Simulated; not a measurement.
# O5Li5Bi, a composed functional: a self-consistent calculation at fixed positions

Program: an electronic-structure code (development build), plane waves with its own PAW datasets. The cell is strained, with displaced atoms. It was generated, and needn't be a real material.

## Input

Lengths are in Å, energies in eV and positions fractional. Keys for the starting density, mixing and convergence are left out.

```yaml
crystal:
  lattice:
    - [0.003308, 4.236218, 0.017892]
    - [5.108204, -2.114136, -0.031876]
    - [2.058787, -0.022577, -5.656129]
  atoms:
    - { symbol: O, position: [0.513777, 0.963781, 0.900592] }
    - { symbol: O, position: [0.85766, 0.697575, 0.272009] }
    - { symbol: Li, position: [0.339168, 0.605517, 0.376318] }
    - { symbol: Bi, position: [0.964983, 0.008776, 0.018737] }
    - { symbol: Li, position: [0.711099, 0.442306, 0.666844] }
    - { symbol: O, position: [0.113784, 0.263387, 0.670494] }
    - { symbol: Li, position: [0.972376, 0.932917, 0.447651] }
    - { symbol: Li, position: [0.59072, 0.30048, 0.166941] }
    - { symbol: O, position: [0.903781, 0.677682, 0.805243] }
    - { symbol: O, position: [0.12798, 0.303421, 0.176613] }
    - { symbol: Li, position: [0.346728, 0.566465, 0.869228] }
kpoints:
  mp_grid: { grid: [5, 4, 3], shift: [0.5, 0.5, 0.0] }
magnetization:
  spin_polarized: false
scf:
  occupations: { method: fermi_dirac }
  lower_state_search: "off"
hamiltonian:
  pseudopotentials: { kind: paw }
  xc: { exchange: r2scan, correlation: pbe }
basis:
  ecutwfc: 500
```

## Result

- Free energy: -16279.0682 eV per cell, -1479.9153 eV per atom (its zero depends on the PAW datasets)
- Energy extrapolated to zero smearing: -16279.0679 eV per cell
- Valence electrons: 60
- k-points at the start of the run: 30
- Spin: not polarised

Electrons near each atom are the smooth valence density's integral over a sphere (radii in Å: O 0.95, Li 1.40, Bi 1.40). The spheres may overlap, only waves up to 11 Å⁻¹ are summed, and the values aren't ionic charges.

| Atom | Electrons |
|---|---|
| O 1 | 5.67 |
| O 2 | 5.90 |
| Li 3 | 2.88 |
| Bi 4 | 13.61 |
| Li 5 | 3.67 |
| O 6 | 5.67 |
| Li 7 | 3.52 |
| Li 8 | 2.91 |
| O 9 | 5.66 |
| O 10 | 5.74 |
| Li 11 | 3.38 |

Long-wave Fourier components of the smooth valence density, as the integral over the cell of the density times exp(-iG·r), in electrons:

| h k l | d, Å | Re | Im |
|---|---|---|---|
| 0 0 1 | 5.647 | 15.1 | 1.22 |
| 0 1 0 | 4.794 | 5.01 | 0.43 |
| 0 1 1 | 4.504 | 11.6 | 0.26 |
| 1 0 0 | 3.881 | 17.1 | 2.47 |
| 1 -1 0 | 3.869 | 14.9 | 2.96 |
| 1 -1 -1 | 3.436 | 2.19 | 8.20 |
| 1 0 1 | 3.417 | 2.75 | -0.72 |
| 0 1 -1 | 3.155 | 10.2 | -0.49 |
| 1 0 -1 | 3.017 | 1.96 | 4.19 |
| 1 -1 1 | 2.992 | 2.02 | -2.06 |
| 0 1 2 | 2.914 | -1.02 | 1.38 |
| 0 0 2 | 2.823 | -4.72 | 0.65 |
| 1 -2 -1 | 2.612 | 6.78 | 7.55 |
| 1 1 1 | 2.611 | 4.08 | -0.67 |

This state isn't known to be the ground state.
